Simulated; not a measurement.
# O5NdNbBa2, PBE: a self-consistent calculation at fixed positions

Program: an electronic-structure code (development build), plane waves with its own PAW datasets. The cell is a crystal's, with a point defect. It was generated, and needn't be a real material.

## Input

Lengths are in Å, energies in eV and positions fractional. Keys for the starting density, mixing and convergence are left out.

```yaml
crystal:
  lattice:
    - [2.939357, 2.983619, 4.272016]
    - [2.955162, -3.032006, 4.295058]
    - [2.9377, 3.016113, -4.28009]
  atoms:
    - { symbol: O, position: [0.284663, 0.95995, 0.1891] }
    - { symbol: O, position: [0.23818, 0.510747, 0.811606] }
    - { symbol: O, position: [0.707906, 0.037935, 0.802608] }
    - { symbol: Nd, position: [0.997659, 0.496088, 0.503669] }
    - { symbol: O, position: [0.281867, 0.53415, 0.267452] }
    - { symbol: O, position: [0.716562, 0.453172, 0.730967] }
    - { symbol: Nb, position: [0.488775, 0.522262, 0.005773] }
    - { symbol: Ba, position: [0.755151, 0.006768, 0.247635] }
    - { symbol: Ba, position: [0.24523, 0.006113, 0.751035] }
kpoints:
  mp_grid: { grid: [4, 4, 4], shift: [0.5, 0.5, 0.0] }
magnetization:
  spin_polarized: false
scf:
  occupations: { method: fermi_dirac }
  lower_state_search: "off"
hamiltonian:
  pseudopotentials: { kind: paw }
  xc: pbe
basis:
  ecutwfc: 420
```

## Result

- Free energy: -26629.1702 eV per cell, -2958.7967 eV per atom (its zero depends on the PAW datasets)
- Energy extrapolated to zero smearing: -26628.8449 eV per cell
- Valence electrons: 77
- k-points at the start of the run: 32
- Spin: not polarised

Electrons near each atom are the smooth valence density's integral over a sphere (radii in Å: O 0.95, Nd 1.40, Nb 1.40, Ba 1.40). The spheres may overlap, only waves up to 11 Å⁻¹ are summed, and the values aren't ionic charges.

| Atom | Electrons |
|---|---|
| O 1 | 5.78 |
| O 2 | 5.75 |
| O 3 | 5.68 |
| Nd 4 | 11.72 |
| O 5 | 5.70 |
| O 6 | 5.76 |
| Nb 7 | 12.37 |
| Ba 8 | 7.41 |
| Ba 9 | 7.40 |

Long-wave Fourier components of the smooth valence density, as its integral over the cell times exp(-iG·r), in electrons:

| h k l | d, Å | Re | Im |
|---|---|---|---|
| 0 1 -1 | 4.938 | -1.43 | 6.40 |
| 1 0 0 | 4.903 | -3.64 | -5.91 |
| 1 1 0 | 4.859 | 4.85 | 4.55 |
| 0 0 1 | 4.846 | 4.38 | 4.91 |
| 1 1 -1 | 4.276 | 12.0 | 2.48 |
| 0 1 0 | 4.221 | -12.3 | 0.61 |
| 1 0 1 | 4.198 | -22.3 | -2.41 |
| 1 2 -1 | 3.015 | -7.96 | 0.45 |
| 1 -1 1 | 3.008 | 15.7 | 1.67 |
| 0 1 -2 | 3.001 | -15.6 | 3.90 |
| 1 0 -1 | 2.993 | -7.62 | -2.96 |
| 2 1 0 | 2.991 | -17.1 | 0.16 |
| 1 1 1 | 2.946 | 14.4 | 0.75 |
| 1 2 -2 | 2.584 | 4.28 | 4.65 |

This state isn't known to be the ground state.
